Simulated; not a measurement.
# NbPd3, a composed functional: a self-consistent calculation at fixed positions

Program: an electronic-structure code (development build), plane waves with its own PAW datasets. The cell is strained, with displaced atoms. It was generated, and needn't be a real material.

## Input

Lengths are in Å, energies in eV and positions fractional. Keys for the starting density, mixing and convergence are left out.

```yaml
crystal:
  lattice:
    - [0.029597, 4.009925, -0.011976]
    - [3.99094, 0.029597, -0.076195]
    - [2.087666, 2.031925, -4.111989]
  atoms:
    - { symbol: Nb, position: [0.972284, 0.935108, 0.027249], spin: 1.0 }
    - { symbol: Pd, position: [0.732951, 0.266454, 0.493028], spin: 1.0 }
    - { symbol: Pd, position: [0.252848, 0.79571, 0.444759], spin: -1.0 }
    - { symbol: Pd, position: [0.513035, 0.519176, 0.976963], spin: -1.0 }
kpoints:
  mp_grid: { grid: [3, 3, 3], shift: [0, 0, 0] }
magnetization:
  spin_polarized: true
scf:
  occupations: { method: fermi_dirac, width: 0.1275 }
hamiltonian:
  pseudopotentials: { kind: paw }
  xc: { preset: r2scan0, exx: 0.38 }
basis:
  ecutwfc: 500
```

## Result

The hybrid ran on the mesh above. Its free energy and density were then corrected to a 5×5×5 mesh, by adding the change that an r2SCAN run showed between the two meshes.

- Free energy: -25515.4473 eV per cell, -6378.8618 eV per atom (its zero depends on the PAW datasets)
- Valence electrons: 67
- k-points at the start of the run: 14
- Spin: collinear
- Total spin moment of the cell: about 0.8 μB

Electrons near each atom are the smooth valence density's integral over a sphere (radii in Å: Nb 1.40, Pd 1.40). The spheres may overlap, only waves up to 11 Å⁻¹ are summed, and the values aren't ionic charges. The spin moments are the program's own, from other spheres that don't overlap.

| Atom | Electrons | Spin moment, μB |
|---|---|---|
| Nb 1 | 11.07 | 0.44 |
| Pd 2 | 17.49 | -0.01 |
| Pd 3 | 17.50 | 0.01 |
| Pd 4 | 17.51 | 0.06 |

Long-wave Fourier components of the smooth valence density, as its integral over the cell times exp(-iG·r), in electrons:

| h k l | d, Å | Re | Im |
|---|---|---|---|
| 0 0 1 | 4.066 | -4.88 | -4.92 |
| 0 1 1 | 3.636 | -3.97 | 1.58 |
| 1 0 1 | 3.604 | -7.64 | -1.37 |
| 1 0 0 | 3.588 | -7.10 | 2.39 |
| 0 1 0 | 3.528 | -3.54 | 4.25 |
| 1 1 1 | 2.849 | -5.47 | 0.85 |
| 1 -1 0 | 2.807 | -4.46 | -6.26 |
| 1 1 2 | 2.368 | 31.7 | 6.33 |
| 1 -1 -1 | 2.335 | 31.9 | -0.47 |
| 1 1 0 | 2.300 | 30.1 | -1.94 |
| 1 -1 1 | 2.286 | 28.8 | 7.20 |
| 0 1 2 | 2.283 | -7.85 | -1.91 |
| 1 0 2 | 2.251 | -0.39 | -0.80 |
| 1 0 -1 | 2.240 | -0.67 | 2.93 |

This state isn't known to be the ground state.
